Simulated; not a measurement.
# BF4GeLi, r2SCAN with spin-orbit coupling: a self-consistent calculation at fixed positions

Program: an electronic-structure code (development build), plane waves with its own PAW datasets. The cell is a known structure type with other elements put in, at an estimated volume. It was generated, and needn't be a real material.

## Input

Lengths are in Å, energies in eV and positions fractional. Keys for the starting density, mixing and convergence are left out.

```yaml
crystal:
  lattice:
    - [0.0, 4.819054, 0.0]
    - [4.819054, 0.0, 0.0]
    - [2.409527, 2.409527, -3.69383]
  atoms:
    - { symbol: B, position: [0.75, 0.25, 0.5] }
    - { symbol: F, position: [0.4177, 0.3012, 0.7358] }
    - { symbol: F, position: [0.6988, 0.1535, 0.2642] }
    - { symbol: F, position: [0.8465, 0.963, 0.7358] }
    - { symbol: F, position: [0.037, 0.5823, 0.2642] }
    - { symbol: Ge, position: [0.0, 0.0, 0.0] }
    - { symbol: Li, position: [0.5, 0.5, 0.0] }
kpoints:
  mp_grid: { grid: [5, 5, 5], shift: [0.0, 0.0, 0.0] }
magnetization:
  noncollinear: true
  spin_orbit: true
scf:
  occupations: { method: fermi_dirac }
hamiltonian:
  pseudopotentials: { kind: paw_fr }
  xc: r2scan
basis:
  ecutwfc: 500
```

## Result

- Free energy: -7894.4024 eV per cell, -1127.7718 eV per atom (its zero depends on the PAW datasets)
- Energy extrapolated to zero smearing: -7894.3718 eV per cell
- Valence electrons: 48
- k-points at the start of the run: 21
- Spin: spinor wavefunctions, with every site's spin moment under 0.01 μB

Electrons near each atom are the smooth valence density's integral over a sphere (radii in Å: B 1.15, F 0.96, Ge 1.40, Li 1.40). The spheres may overlap, only waves up to 11 Å⁻¹ are summed, and the values aren't ionic charges.

| Atom | Electrons |
|---|---|
| B 1 | 3.61 |
| F 2 | 6.83 |
| F 3 | 6.83 |
| F 4 | 6.83 |
| F 5 | 6.83 |
| Ge 6 | 13.89 |
| Li 7 | 2.74 |

Long-wave Fourier components of the smooth valence density, as its integral over the cell times exp(-iG·r), in electrons:

| h k l | d, Å | Re | Im |
|---|---|---|---|
| 0 1 0 | 4.036 | 11.1 | -7.87 |
| 0 1 1 | 4.036 | 11.1 | 7.87 |
| 1 0 0 | 4.036 | 11.1 | 7.87 |
| 1 0 1 | 4.036 | 11.1 | -7.87 |
| 0 0 1 | 3.694 | 9.00 | 0.00 |
| 1 1 1 | 3.408 | 8.40 | 0.00 |
| 1 -1 0 | 3.408 | 8.40 | 0.00 |
| 1 1 0 | 2.505 | 11.2 | 16.4 |
| 1 1 2 | 2.505 | 11.2 | -16.4 |
| 1 -1 1 | 2.505 | 11.2 | 16.4 |
| 1 -1 -1 | 2.505 | 11.2 | -16.4 |
| 0 2 1 | 2.409 | -2.73 | 0.00 |
| 2 0 1 | 2.409 | -2.73 | 0.00 |
| 0 1 2 | 2.193 | 4.45 | 3.27 |

This state isn't known to be the ground state.
